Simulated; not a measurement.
# N4Bi4Ca12Cl, a composed functional: a self-consistent calculation at fixed positions

Program: an electronic-structure code (development build), plane waves with its own PAW datasets. The cell is a crystal's, with a point defect. It was generated, and needn't be a real material.

## Input

Lengths are in Å, energies in eV and positions fractional. Keys for the starting density, mixing and convergence are left out.

```yaml
crystal:
  lattice:
    - [4.937944, 0.076688, -4.97609]
    - [-0.061994, 9.999838, -0.21537]
    - [5.088695, -0.138682, 5.126841]
  atoms:
    - { symbol: "N", position: [0.992298, 0.24253, 0.502517] }
    - { symbol: "N", position: [0.987948, 0.749546, 0.498171] }
    - { symbol: "N", position: [0.494051, 0.256298, 0.002487] }
    - { symbol: "N", position: [0.49793, 0.748367, 0.020036] }
    - { symbol: Bi, position: [0.997432, 0.999117, 0.004404] }
    - { symbol: Bi, position: [0.005779, 0.499244, 0.000325] }
    - { symbol: Bi, position: [0.499214, 0.990841, 0.495918] }
    - { symbol: Bi, position: [0.503206, 0.504224, 0.493418] }
    - { symbol: Ca, position: [0.246162, 0.25547, 0.753604] }
    - { symbol: Ca, position: [0.246409, 0.753876, 0.760424] }
    - { symbol: Ca, position: [0.737372, 0.253534, 0.250086] }
    - { symbol: Ca, position: [0.750737, 0.751385, 0.257144] }
    - { symbol: Ca, position: [0.01152, 0.987762, 0.511159] }
    - { symbol: Ca, position: [0.014081, 0.501596, 0.496082] }
    - { symbol: Ca, position: [0.484766, 0.009359, 0.986785] }
    - { symbol: Ca, position: [0.489862, 0.501103, 0.9831] }
    - { symbol: Ca, position: [0.253093, 0.254188, 0.258422] }
    - { symbol: Ca, position: [0.256925, 0.744219, 0.249332] }
    - { symbol: Ca, position: [0.745263, 0.248028, 0.740627] }
    - { symbol: Ca, position: [0.749033, 0.745377, 0.741982] }
    - { symbol: Cl, position: [0.501256, 0.28629, 0.561555] }
kpoints:
  mp_grid: { grid: [3, 2, 3], shift: [0.0, 0.0, 0.5] }
magnetization:
  spin_polarized: false
scf:
  occupations: { method: fermi_dirac, width: 0.1 }
  lower_state_search: "off"
hamiltonian:
  pseudopotentials: { kind: paw }
  xc: { exchange: { pbe: 0.5, rpw86: 0.5 }, correlation: lyp }
total_charge: 2
basis:
  ecutwfc: 420
```

## Result

- Free energy: -74293.4533 eV per cell, -3537.7835 eV per atom (its zero depends on the PAW datasets)
- Energy extrapolated to zero smearing: -74293.3571 eV per cell
- Valence electrons: 205
- k-points at the start of the run: 10
- Spin: not polarised

Electrons near each atom are the smooth valence density's integral over a sphere (radii in Å: N 1.02, Bi 1.40, Ca 1.40, Cl 1.28). The spheres may overlap, only waves up to 11 Å⁻¹ are summed, and the values aren't ionic charges.

| Atom | Electrons |
|---|---|
| N 1 | 4.66 |
| N 2 | 4.71 |
| N 3 | 4.70 |
| N 4 | 4.67 |
| Bi 5 | 12.92 |
| Bi 6 | 12.94 |
| Bi 7 | 12.95 |
| Bi 8 | 13.12 |
| Ca 9 | 8.67 |
| Ca 10 | 8.44 |
| Ca 11 | 8.47 |
| Ca 12 | 8.49 |
| Ca 13 | 8.47 |
| Ca 14 | 8.45 |
| Ca 15 | 8.44 |
| Ca 16 | 8.48 |
| Ca 17 | 8.47 |
| Ca 18 | 8.48 |
| Ca 19 | 8.78 |
| Ca 20 | 8.44 |
| Cl 21 | 6.72 |

Long-wave Fourier components of the smooth valence density, as its integral over the cell times exp(-iG·r), in electrons:

| h k l | d, Å | Re | Im |
|---|---|---|---|
| 0 1 0 | 9.992 | -2.40 | -4.85 |
| 0 0 1 | 7.219 | -6.57 | 2.41 |
| 1 0 0 | 7.009 | -6.99 | -2.44 |
| 0 1 -1 | 5.962 | -2.23 | 3.15 |
| 1 1 0 | 5.797 | 1.45 | 6.90 |
| 0 1 1 | 5.747 | 3.51 | 3.87 |
| 1 -1 0 | 5.681 | 1.90 | -5.71 |
| 1 0 -1 | 5.046 | 2.55 | -1.88 |
| 1 0 1 | 5.011 | 2.69 | -3.66 |
| 0 2 0 | 4.996 | -7.63 | 3.74 |
| 1 1 -1 | 4.584 | 1.62 | -4.24 |
| 1 -1 1 | 4.500 | 0.78 | 5.16 |
| 1 1 1 | 4.459 | -1.57 | -2.52 |
| 1 -1 -1 | 4.429 | -4.24 | 3.58 |

This state isn't known to be the ground state.
